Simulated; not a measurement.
# Ag2, ωPBEh: a self-consistent calculation at fixed positions

Program: an electronic-structure code (development build), plane waves with its own PAW datasets. The cell is a known structure type with other elements put in, at an estimated volume. It was generated, and needn't be a real material.

## Input

Lengths are in Å, energies in eV and positions fractional. Keys for the starting density, mixing and convergence are left out.

```yaml
crystal:
  lattice:
    - [3.842514, 0.0, 0.0]
    - [-1.921257, 3.327715, 0.0]
    - [0.0, 0.0, 10.0139]
  atoms:
    - { symbol: Ag, position: [0.33333, 0.66667, 0.25] }
    - { symbol: Ag, position: [0.66666, 0.33333, 0.75] }
kpoints:
  mp_grid: { grid: [3, 3, 1], shift: [0, 0, 0] }
magnetization:
  spin_polarized: false
scf:
  occupations: { method: fermi_dirac }
hamiltonian:
  pseudopotentials: { kind: paw }
  xc: wpbeh
basis:
  ecutwfc: 420
```

## Result

The hybrid ran on the mesh above. Its free energy and density were then corrected to a 5×5×2 mesh, by adding the change that a PBE run showed between the two meshes.

- Free energy: -15179.1461 eV per cell, -7589.5730 eV per atom (its zero depends on the PAW datasets)
- Valence electrons: 38
- k-points at the start of the run: 3
- Spin: not polarised

Electrons near each atom are the smooth valence density's integral over a sphere (radii in Å: Ag 1.40). The spheres may overlap, only waves up to 11 Å⁻¹ are summed, and the values aren't ionic charges.

| Atom | Electrons |
|---|---|
| Ag 1 | 17.75 |
| Ag 2 | 17.75 |

Long-wave Fourier components of the smooth valence density, as its integral over the cell times exp(-iG·r), in electrons:

| h k l | d, Å | Re | Im |
|---|---|---|---|
| 0 0 2 | 5.007 | -32.4 | 0.00 |
| 0 1 0 | 3.328 | -13.5 | 0.00 |
| 1 0 0 | 3.328 | -13.5 | 0.00 |
| 1 -1 0 | 3.328 | -13.5 | 0.00 |
| 0 1 1 | 3.158 | 22.7 | 0.00 |
| 0 1 -1 | 3.158 | -22.7 | 0.00 |
| 1 0 1 | 3.158 | -22.7 | 0.00 |
| 1 0 -1 | 3.158 | 22.7 | 0.00 |
| 1 -1 1 | 3.158 | 22.7 | 0.00 |
| 1 -1 -1 | 3.158 | -22.7 | 0.00 |
| 0 1 2 | 2.771 | 12.0 | 0.00 |
| 0 1 -2 | 2.771 | 12.0 | 0.00 |
| 1 0 2 | 2.771 | 12.0 | 0.00 |
| 1 0 -2 | 2.771 | 12.0 | 0.00 |

This state isn't known to be the ground state.
